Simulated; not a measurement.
# Os2Si2La, LDA: a self-consistent calculation at fixed positions

Program: an electronic-structure code (development build), plane waves with its own PAW datasets. The cell is strained, with displaced atoms. It was generated, and needn't be a real material.

## Input

Lengths are in Å, energies in eV and positions fractional. Keys for the starting density, mixing and convergence are left out.

```yaml
crystal:
  lattice:
    - [8.0e-06, 4.162507, 5.8e-05]
    - [4.162566, 8.0e-06, 4.0e-05]
    - [2.081239, 2.081187, -4.986001]
  atoms:
    - { symbol: Os, position: [0.698863, 0.206259, 0.522106], spin: 2, spin_axis: [0.51246, 0.41709, 0.75062] }
    - { symbol: Os, position: [0.302142, 0.791878, 0.482982], spin: 2, spin_axis: [-0.25457, -0.17704, 0.95071] }
    - { symbol: Si, position: [0.385096, 0.32479, 0.23242] }
    - { symbol: Si, position: [0.667571, 0.608996, 0.728362] }
    - { symbol: La, position: [0.056262, 0.978079, 0.000943] }
kpoints:
  mp_grid: { grid: [5, 5, 4], shift: [0.5, 0.5, 0.5] }
magnetization:
  noncollinear: true
  spin_orbit: false
scf:
  occupations: { method: fermi_dirac }
hamiltonian:
  pseudopotentials: { kind: paw }
  xc: lda
basis:
  ecutwfc: 420
```

## Result

- Free energy: -29532.1104 eV per cell, -5906.4221 eV per atom (its zero depends on the PAW datasets)
- Energy extrapolated to zero smearing: -29532.0644 eV per cell
- Valence electrons: 51
- k-points at the start of the run: 50
- Spin: spinor wavefunctions, with every site's spin moment under 0.01 μB

Electrons near each atom are the smooth valence density's integral over a sphere (radii in Å: Os 1.40, Si 1.40, La 1.40). The spheres may overlap, only waves up to 11 Å⁻¹ are summed, and the values aren't ionic charges.

| Atom | Electrons |
|---|---|
| Os 1 | 15.24 |
| Os 2 | 15.32 |
| Si 3 | 4.20 |
| Si 4 | 4.16 |
| La 5 | 8.35 |

Long-wave Fourier components of the smooth valence density, as its integral over the cell times exp(-iG·r), in electrons:

| h k l | d, Å | Re | Im |
|---|---|---|---|
| 0 0 1 | 4.986 | -18.4 | 0.36 |
| 0 1 0 | 3.841 | 9.48 | 0.34 |
| 1 0 0 | 3.841 | -4.13 | -1.62 |
| 0 1 1 | 3.841 | -0.28 | -0.15 |
| 1 0 1 | 3.841 | 7.01 | -2.00 |
| 1 1 1 | 2.943 | -10.1 | -0.25 |
| 1 -1 0 | 2.943 | -12.5 | -2.51 |
| 0 1 -1 | 2.598 | -1.88 | 0.43 |
| 1 0 -1 | 2.598 | 10.6 | -1.24 |
| 0 1 2 | 2.597 | 4.15 | 0.78 |
| 1 0 2 | 2.597 | 2.51 | -0.98 |
| 1 1 0 | 2.535 | 14.8 | -0.63 |
| 1 -1 -1 | 2.535 | 17.3 | -1.17 |
| 1 -1 1 | 2.535 | 17.3 | -1.64 |

This state isn't known to be the ground state.
